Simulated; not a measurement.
# Rb2CrSe2O6, PBE +U: a self-consistent calculation at fixed positions

Program: an electronic-structure code (development build), plane waves with its own PAW datasets. The cell is a known structure type with other elements put in, at an estimated volume. It was generated, and needn't be a real material.

## Input

Lengths are in Å, energies in eV and positions fractional. Keys for the starting density, mixing and convergence are left out.

```yaml
crystal:
  lattice:
    - [2.90935251, 5.03914454, 0.0]
    - [-2.90935251, 5.03914454, 0.0]
    - [0.0, -3.35942936, 6.44806952]
  symmetry: { detect: false, time_reversal: true }
  atoms:
    - { symbol: Rb, position: [0.19504, 0.19504, 0.58512] }
    - { symbol: Rb, position: [0.80496, 0.80496, 0.41488] }
    - { symbol: Cr, position: [0.0, 0.0, 0.0], spin: 3.0 }
    - { symbol: Se, position: [0.62803, 0.62803, 0.88409] }
    - { symbol: Se, position: [0.37197, 0.37197, 0.11591] }
    - { symbol: O, position: [0.74849, 0.27419, 0.77117] }
    - { symbol: O, position: [0.74849, 0.74849, 0.77117] }
    - { symbol: O, position: [0.27419, 0.74849, 0.77117] }
    - { symbol: O, position: [0.25151, 0.72581, 0.22883] }
    - { symbol: O, position: [0.72581, 0.25151, 0.22883] }
    - { symbol: O, position: [0.25151, 0.25151, 0.22883] }
kpoints:
  mp_grid: { grid: [4, 4, 3], shift: [0.0, 0.0, 0.5] }
magnetization:
  spin_polarized: true
scf:
  occupations: { method: fermi_dirac }
  lower_state_search: standard
hamiltonian:
  pseudopotentials: { kind: paw }
  xc: pbe
  hubbard:
    projectors: all-electron-ortho-atomic
    sites: [{ species: Cr, l: d, u_eff: 6.53 }]
basis:
  ecutwfc: 420
```

## Result

- Free energy: -24252.2092 eV per cell, -2204.7463 eV per atom (its zero depends on the PAW datasets)
- Energy extrapolated to zero smearing: -24252.2092 eV per cell
- Valence electrons: 100
- k-points at the start of the run: 26
- Spin: collinear
- Total spin moment of the cell: about 4.0 μB

Electrons near each atom are the smooth valence density's integral over a sphere (radii in Å: Rb 1.40, Cr 1.40, Se 1.40, O 0.95). The spheres may overlap, only waves up to 11 Å⁻¹ are summed, and the values aren't ionic charges. The spin moments are the program's own, from other spheres that don't overlap.

| Atom | Electrons | Spin moment, μB |
|---|---|---|
| Rb 1 | 7.47 | 0.00 |
| Rb 2 | 7.47 | 0.00 |
| Cr 3 | 12.74 | 3.41 |
| Se 4 | 16.36 | 0.00 |
| Se 5 | 16.36 | 0.00 |
| O 6 | 5.69 | 0.00 |
| O 7 | 5.69 | -0.01 |
| O 8 | 5.69 | 0.00 |
| O 9 | 5.69 | 0.00 |
| O 10 | 5.69 | 0.00 |
| O 11 | 5.69 | -0.01 |

Eigenvalues of the Hubbard occupation matrices (spin up; spin down):

- Cr 3 3d: 0.14 0.98 0.99 0.99 0.99; 0.02 0.02 0.02 0.07 0.09

Long-wave Fourier components of the smooth valence density, as its integral over the cell times exp(-iG·r), in electrons:

| h k l | d, Å | Re | Im |
|---|---|---|---|
| 0 0 1 | 6.448 | 25.7 | 0.00 |
| 0 1 0 | 4.876 | -4.34 | 0.00 |
| 1 0 0 | 4.876 | -4.34 | 0.00 |
| 1 1 -1 | 4.876 | -4.34 | 0.00 |
| 0 1 -1 | 4.469 | 11.3 | 0.00 |
| 1 0 -1 | 4.469 | 11.3 | 0.00 |
| 1 1 0 | 4.469 | 11.3 | 0.00 |
| 0 1 1 | 3.489 | -20.9 | 0.00 |
| 1 0 1 | 3.489 | -20.9 | 0.00 |
| 1 1 -2 | 3.489 | -21.0 | 0.00 |
| 0 0 2 | 3.224 | -10.3 | 0.00 |
| 0 1 -2 | 3.069 | 35.3 | 0.00 |
| 1 0 -2 | 3.069 | 35.3 | 0.00 |
| 1 1 1 | 3.069 | 35.3 | 0.00 |

This state isn't known to be the ground state.
